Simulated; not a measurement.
# HfCo2Sn, PBEsol with spin-orbit coupling: a self-consistent calculation at fixed positions

Program: an electronic-structure code (development build), plane waves with its own PAW datasets. The cell is strained, with displaced atoms. It was generated, and needn't be a real material.

## Input

Lengths are in Å, energies in eV and positions fractional. Keys for the starting density, mixing and convergence are left out.

```yaml
crystal:
  lattice:
    - [-0.006276, 3.036089, 3.03787]
    - [3.056154, 0.029706, 3.001888]
    - [3.109457, 3.05341, -0.023597]
  atoms:
    - { symbol: Hf, position: [0.053605, 0.955123, 0.01981] }
    - { symbol: Co, position: [0.223072, 0.191521, 0.308961] }
    - { symbol: Co, position: [0.750215, 0.716276, 0.764324] }
    - { symbol: Sn, position: [0.494814, 0.515813, 0.49298] }
kpoints:
  mp_grid: { grid: [5, 5, 5], shift: [0.5, 0.0, 0.5] }
magnetization:
  noncollinear: true
  spin_orbit: true
scf:
  occupations: { method: fermi_dirac }
hamiltonian:
  pseudopotentials: { kind: paw_fr }
  xc: pbesol
basis:
  ecutwfc: 420
```

## Result

- Free energy: -31755.5057 eV per cell, -7938.8764 eV per atom (its zero depends on the PAW datasets)
- Energy extrapolated to zero smearing: -31755.4387 eV per cell
- Valence electrons: 74
- k-points at the start of the run: 63
- Spin: spinor wavefunctions, with every site's spin moment under 0.01 μB

Electrons near each atom are the smooth valence density's integral over a sphere (radii in Å: Hf 1.40, Co 1.39, Sn 1.40). The spheres may overlap, only waves up to 11 Å⁻¹ are summed, and the values aren't ionic charges.

| Atom | Electrons |
|---|---|
| Hf 1 | 24.39 |
| Co 2 | 17.12 |
| Co 3 | 17.04 |
| Sn 4 | 12.75 |

Long-wave Fourier components of the smooth valence density, as the integral over the cell of the density times exp(-iG·r), in electrons:

| h k l | d, Å | Re | Im |
|---|---|---|---|
| 0 0 1 | 3.556 | 6.06 | -1.93 |
| 1 0 0 | 3.530 | 11.2 | -6.48 |
| 1 1 1 | 3.520 | 8.98 | -3.31 |
| 0 1 0 | 3.475 | 11.2 | 6.82 |
| 0 1 1 | 3.085 | 0.28 | 0.80 |
| 1 1 0 | 3.031 | 2.37 | -10.8 |
| 1 0 1 | 3.030 | -1.26 | -3.49 |
| 1 0 -1 | 2.184 | 37.9 | 3.34 |
| 1 1 2 | 2.179 | 38.8 | -5.61 |
| 2 1 1 | 2.147 | 36.8 | -1.83 |
| 1 -1 0 | 2.145 | 36.2 | -11.0 |
| 1 2 1 | 2.141 | 36.9 | 9.12 |
| 0 1 -1 | 2.138 | 34.7 | 14.2 |
| 0 1 2 | 1.872 | 9.94 | -0.19 |

A later search on this cell and these settings reached a state 5.0 meV per atom lower, so the state above isn't the ground state.
